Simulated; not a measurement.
# O6Se2Ag6N2, a composed functional: a self-consistent calculation at fixed positions

Program: an electronic-structure code (development build), plane waves with its own PAW datasets. The cell is strained, with displaced atoms. It was generated, and needn't be a real material.

## Input

Lengths are in Å, energies in eV and positions fractional. Keys for the starting density, mixing and convergence are left out.

```yaml
crystal:
  lattice:
    - [4.228325, 2.539032, 3.648285]
    - [-4.347142, 2.361758, 3.895142]
    - [-0.212932, -4.719235, 3.654716]
  atoms:
    - { symbol: O, position: [0.18209, 0.138465, 0.851056] }
    - { symbol: O, position: [0.855044, 0.18596, 0.131636] }
    - { symbol: O, position: [0.137481, 0.846786, 0.182338] }
    - { symbol: O, position: [0.356095, 0.630883, 0.690065] }
    - { symbol: O, position: [0.647217, 0.688487, 0.349807] }
    - { symbol: O, position: [0.686354, 0.342101, 0.630751] }
    - { symbol: Se, position: [0.003243, 0.006103, 0.997854] }
    - { symbol: Se, position: [0.494446, 0.500553, 0.502819] }
    - { symbol: Ag, position: [0.98723, 0.829126, 0.528526] }
    - { symbol: Ag, position: [0.528118, 0.991164, 0.834702] }
    - { symbol: Ag, position: [0.833519, 0.518384, 0.9834] }
    - { symbol: Ag, position: [0.01764, 0.333328, 0.490589] }
    - { symbol: Ag, position: [0.32888, 0.4895, 0.024652] }
    - { symbol: Ag, position: [0.482582, 0.020468, 0.331283] }
    - { symbol: "N", position: [0.853802, 0.844758, 0.852961] }
    - { symbol: "N", position: [0.352891, 0.347244, 0.352728] }
kpoints:
  mp_grid: { grid: [3, 3, 3], shift: [0.0, 0.0, 0.5] }
magnetization:
  spin_polarized: false
scf:
  occupations: { method: fermi_dirac }
  lower_state_search: "off"
hamiltonian:
  pseudopotentials: { kind: paw }
  xc: { exchange: r2scan, correlation: pbesol }
basis:
  ecutwfc: 500
```

## Result

- Free energy: -60819.7777 eV per cell, -3801.2361 eV per atom (its zero depends on the PAW datasets)
- Energy extrapolated to zero smearing: -60819.7773 eV per cell
- Valence electrons: 192
- k-points at the start of the run: 14
- Spin: not polarised

Electrons near each atom are the smooth valence density's integral over a sphere (radii in Å: O 0.95, Se 1.40, Ag 1.40, N 1.02). The spheres may overlap, only waves up to 11 Å⁻¹ are summed, and the values aren't ionic charges.

| Atom | Electrons |
|---|---|
| O 1 | 5.89 |
| O 2 | 5.79 |
| O 3 | 5.88 |
| O 4 | 5.83 |
| O 5 | 5.73 |
| O 6 | 5.85 |
| Se 7 | 18.25 |
| Se 8 | 17.86 |
| Ag 9 | 18.05 |
| Ag 10 | 18.00 |
| Ag 11 | 18.04 |
| Ag 12 | 18.00 |
| Ag 13 | 18.14 |
| Ag 14 | 17.97 |
| N 15 | 5.12 |
| N 16 | 5.16 |

Long-wave Fourier components of the smooth valence density, as its integral over the cell times exp(-iG·r), in electrons:

| h k l | d, Å | Re | Im |
|---|---|---|---|
| 0 1 0 | 6.254 | -0.47 | -0.85 |
| 1 0 0 | 6.128 | 1.06 | -0.07 |
| 0 0 1 | 5.938 | 0.58 | 1.45 |
| 0 1 1 | 4.555 | 3.21 | 1.76 |
| 1 1 0 | 4.482 | 1.91 | 2.73 |
| 1 0 1 | 4.280 | 1.45 | 3.32 |
| 1 -1 0 | 4.279 | 10.5 | 0.59 |
| 1 0 -1 | 4.249 | 13.4 | -1.53 |
| 0 1 -1 | 4.094 | 11.7 | -0.22 |
| 1 1 1 | 3.726 | -0.85 | 0.18 |
| 1 -1 -1 | 3.589 | -0.14 | 0.46 |
| 1 1 -1 | 3.445 | 1.33 | -1.35 |
| 1 -1 1 | 3.365 | -0.48 | 1.59 |
| 0 2 0 | 3.127 | 45.6 | 17.7 |

This state isn't known to be the ground state.
